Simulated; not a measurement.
# GaMn3C, PBE +U: a self-consistent calculation at fixed positions

Program: an electronic-structure code (development build), plane waves with its own PAW datasets. The cell matches entry 1008110 of the Crystallography Open Database, at 0.999 times its volume per atom.

## Input

Lengths are in Å, energies in eV and positions fractional. Keys for the starting density, mixing and convergence are left out.

```yaml
crystal:
  lattice:
    - [3.8945349, 0.0, 0.0]
    - [0.0, 3.8945349, 0.0]
    - [0.0, 0.0, 3.8945349]
  atoms:
    - { symbol: Ga, position: [0.0, 0.0, 0.0] }
    - { symbol: Mn, position: [0.0, 0.5, 0.5], spin: 4.5, spin_axis: [-0.5, 0.86602, 0.0] }
    - { symbol: Mn, position: [0.5, 0.0, 0.5], spin: 4.5, spin_axis: [-0.49999, -0.86603, 0.0] }
    - { symbol: Mn, position: [0.5, 0.5, 0.0], spin: 4.5, spin_axis: [1.0, 1.0e-05, 0.0] }
    - { symbol: C, position: [0.5, 0.5, 0.5] }
kpoints:
  mp_grid: { grid: [5, 5, 5], shift: [0.0, 0.0, 0.0] }
magnetization:
  noncollinear: true
  spin_orbit: false
scf:
  occupations: { method: fermi_dirac, width: 0.1188 }
hamiltonian:
  pseudopotentials: { kind: paw }
  xc: pbe
  hubbard:
    projectors: all-electron-ortho-atomic
    sites: [{ species: Mn, l: d, u_eff: 6.76 }]
basis:
  ecutwfc: 420
```

## Result

- Free energy: -15719.9218 eV per cell, -3143.9844 eV per atom (its zero depends on the PAW datasets)
- Energy extrapolated to zero smearing: -15719.8999 eV per cell
- Valence electrons: 62
- k-points at the start of the run: 39
- Spin: spinor wavefunctions
- Total spin moment of the cell: about (0.0, 0.0, 0.0) μB

Electrons near each atom are the smooth valence density's integral over a sphere (radii in Å: Ga 1.40, Mn 1.40, C 1.06). The spheres may overlap, only waves up to 11 Å⁻¹ are summed, and the values aren't ionic charges. The spin moments are the program's own, under a smooth weight round each atom that overlaps its neighbours', so an atom can show some of a neighbour's spin and they needn't add up to the total.

| Atom | Electrons | Spin moment (x, y, z), μB |
|---|---|---|
| Ga 1 | 12.36 | 0.00, 0.00, 0.00 |
| Mn 2 | 14.92 | -1.85, 3.19, 0.00 |
| Mn 3 | 14.92 | -1.84, -3.20, 0.00 |
| Mn 4 | 14.92 | 3.69, 0.01, 0.00 |
| C 5 | 4.41 | 0.00, 0.00, 0.00 |

Eigenvalues of the Hubbard occupation matrices (spin and orbital together):

- Mn 2 3d: 0.05 0.09 0.09 0.09 0.36 0.88 0.97 0.98 0.98 0.99
- Mn 3 3d: 0.05 0.09 0.09 0.09 0.36 0.88 0.97 0.98 0.98 0.99
- Mn 4 3d: 0.05 0.09 0.09 0.09 0.36 0.88 0.97 0.98 0.98 0.99

Long-wave Fourier components of the smooth valence density, as its integral over the cell times exp(-iG·r), in electrons:

| h k l | d, Å | Re | Im |
|---|---|---|---|
| 0 0 1 | 3.894 | -4.55 | 0.00 |
| 0 1 0 | 3.894 | -4.55 | 0.00 |
| 1 0 0 | 3.894 | -4.55 | 0.00 |
| 0 1 1 | 2.754 | 1.15 | 0.00 |
| 0 1 -1 | 2.754 | 1.15 | 0.00 |
| 1 0 1 | 2.754 | 1.15 | 0.00 |
| 1 0 -1 | 2.754 | 1.15 | 0.00 |
| 1 1 0 | 2.754 | 1.15 | 0.00 |
| 1 -1 0 | 2.754 | 1.15 | 0.00 |
| 1 1 1 | 2.248 | 31.0 | 0.00 |
| 1 1 -1 | 2.248 | 31.0 | 0.00 |
| 1 -1 1 | 2.248 | 31.0 | 0.00 |
| 1 -1 -1 | 2.248 | 31.0 | 0.00 |
| 0 0 2 | 1.947 | 29.9 | 0.00 |

This state isn't known to be the ground state.
